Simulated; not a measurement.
# Se6Tl3Ni6, a composed functional: a self-consistent calculation at fixed positions

Program: an electronic-structure code (development build), plane waves with its own PAW datasets. The cell is a slab in vacuum. It was generated, and needn't be a real material.

## Input

Lengths are in Å, energies in eV and positions fractional. Keys for the starting density, mixing and convergence are left out.

```yaml
crystal:
  lattice:
    - [3.85472, 0.0, 0.0]
    - [2.047354, -7.038175, 0.0]
    - [0.0, 0.0, 19.1729]
  atoms:
    - { symbol: Se, position: [0.297717, 0.322053, 0.082711] }
    - { symbol: Se, position: [0.205465, 0.521277, 0.278394] }
    - { symbol: Se, position: [0.035981, 0.682427, 0.473015] }
    - { symbol: Se, position: [0.576429, 0.840043, 0.146312] }
    - { symbol: Se, position: [0.411112, 0.032025, 0.315614] }
    - { symbol: Se, position: [0.360268, 0.201326, 0.522747] }
    - { symbol: Tl, position: [0.052165, 0.994991, 0.01827] }
    - { symbol: Tl, position: [0.860019, 0.182966, 0.226467] }
    - { symbol: Tl, position: [0.751649, 0.346375, 0.405551] }
    - { symbol: Ni, position: [0.122408, 0.633883, 0.16742] }
    - { symbol: Ni, position: [0.002231, 0.795942, 0.359117] }
    - { symbol: Ni, position: [0.908495, 0.937911, 0.540204] }
    - { symbol: Ni, position: [0.73815, 0.575369, 0.082498] }
    - { symbol: Ni, position: [0.59461, 0.691621, 0.261738] }
    - { symbol: Ni, position: [0.493766, 0.866746, 0.453024] }
kpoints:
  mp_grid: { grid: [5, 3, 1], shift: [0.5, 0.5, 0.0] }
magnetization:
  spin_polarized: false
scf:
  occupations: { method: gaussian, width: 0.2779 }
  lower_state_search: "off"
hamiltonian:
  pseudopotentials: { kind: paw }
  xc: { exchange: { slater: 0.54, b88: 0.46 }, correlation: pbe }
basis:
  ecutwfc: 420
```

## Result

- Free energy: -100943.1201 eV per cell, -6729.5413 eV per atom (its zero depends on the PAW datasets)
- Energy extrapolated to zero smearing: -100942.7696 eV per cell
- Valence electrons: 243
- k-points at the start of the run: 8
- Spin: not polarised

Electrons near each atom are the smooth valence density's integral over a sphere (radii in Å: Se 1.40, Tl 1.40, Ni 1.38). The spheres may overlap, only waves up to 11 Å⁻¹ are summed, and the values aren't ionic charges.

| Atom | Electrons |
|---|---|
| Se 1 | 14.84 |
| Se 2 | 15.24 |
| Se 3 | 15.28 |
| Se 4 | 15.16 |
| Se 5 | 14.94 |
| Se 6 | 14.79 |
| Tl 7 | 11.14 |
| Tl 8 | 11.23 |
| Tl 9 | 11.16 |
| Ni 10 | 17.81 |
| Ni 11 | 17.53 |
| Ni 12 | 17.45 |
| Ni 13 | 17.53 |
| Ni 14 | 17.79 |
| Ni 15 | 17.64 |

Long-wave Fourier components of the smooth valence density, as the integral over the cell of the density times exp(-iG·r), in electrons:

| h k l | d, Å | Re | Im |
|---|---|---|---|
| 0 0 1 | 19.173 | -35.8 | -129 |
| 0 0 2 | 9.586 | 21.9 | -14.9 |
| 0 1 0 | 7.038 | 8.44 | 49.7 |
| 0 1 1 | 6.607 | 3.97 | 4.93 |
| 0 1 -1 | 6.607 | -69.0 | -30.2 |
| 0 0 3 | 6.391 | -30.9 | -17.9 |
| 0 1 2 | 5.673 | 21.2 | 6.41 |
| 0 1 -2 | 5.673 | 31.9 | -24.6 |
| 0 0 4 | 4.793 | 22.4 | -27.7 |
| 0 1 3 | 4.731 | 9.81 | -1.44 |
| 0 1 -3 | 4.731 | -5.80 | -30.0 |
| 0 1 4 | 3.962 | -6.61 | -11.9 |
| 0 1 -4 | 3.962 | 34.1 | 0.34 |
| 0 0 5 | 3.835 | -40.9 | -4.90 |

This state isn't known to be the ground state. Spin polarisation was switched off, and a magnetic state may lie much lower.
